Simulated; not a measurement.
# Li2Br2, r2SCAN: a self-consistent calculation at fixed positions

Program: an electronic-structure code (development build), plane waves with its own PAW datasets. The cell is strained, with displaced atoms. It was generated, and needn't be a real material.

## Input

Lengths are in Å, energies in eV and positions fractional. Keys for the starting density, mixing and convergence are left out.

```yaml
crystal:
  lattice:
    - [-2.781278, 5.563051, 2.652255]
    - [2.906918, 0.012012, 2.753871]
    - [2.911272, 2.842694, 0.007658]
  atoms:
    - { symbol: Li, position: [0.011094, 0.021357, 0.939458] }
    - { symbol: Li, position: [0.485238, 0.50131, 0.069318] }
    - { symbol: Br, position: [0.247169, 0.718171, 0.513125] }
    - { symbol: Br, position: [0.767292, 0.228602, 0.457962] }
kpoints:
  mp_grid: { grid: [3, 5, 6], shift: [0.0, 0.0, 0.0] }
magnetization:
  spin_polarized: false
scf:
  occupations: { method: gaussian, width: 0.0214 }
  lower_state_search: "off"
hamiltonian:
  pseudopotentials: { kind: paw }
  xc: r2scan
basis:
  ecutwfc: 500
```

## Result

- Free energy: -6002.8207 eV per cell, -1500.7052 eV per atom (its zero depends on the PAW datasets)
- Energy extrapolated to zero smearing: -6002.8207 eV per cell
- Valence electrons: 20
- k-points at the start of the run: 46
- Spin: not polarised

Electrons near each atom are the smooth valence density's integral over a sphere (radii in Å: Li 1.40, Br 1.40). The spheres may overlap, only waves up to 11 Å⁻¹ are summed, and the values aren't ionic charges.

| Atom | Electrons |
|---|---|
| Li 1 | 2.51 |
| Li 2 | 2.46 |
| Br 3 | 6.16 |
| Br 4 | 6.14 |

Long-wave Fourier components of the smooth valence density, as the integral over the cell of the density times exp(-iG·r), in electrons:

| h k l | d, Å | Re | Im |
|---|---|---|---|
| 1 0 0 | 6.341 | 0.75 | -0.39 |
| 0 1 1 | 3.482 | -0.85 | 1.04 |
| 1 0 1 | 3.415 | 0.83 | 1.28 |
| 0 1 0 | 3.336 | -0.24 | -0.28 |
| 1 1 1 | 3.265 | -2.96 | -1.77 |
| 0 0 1 | 3.254 | -3.15 | -0.70 |
| 1 -1 0 | 3.250 | -2.80 | 1.76 |
| 2 0 0 | 3.171 | -2.69 | 0.67 |
| 1 -1 -1 | 2.877 | 8.15 | -1.19 |
| 2 0 1 | 2.808 | 8.42 | -0.01 |
| 1 1 0 | 2.724 | 8.02 | 0.36 |
| 2 -1 0 | 2.588 | -0.32 | -0.23 |
| 1 0 -1 | 2.558 | -0.86 | -1.47 |
| 2 1 1 | 2.541 | 0.11 | 0.64 |

This state isn't known to be the ground state.
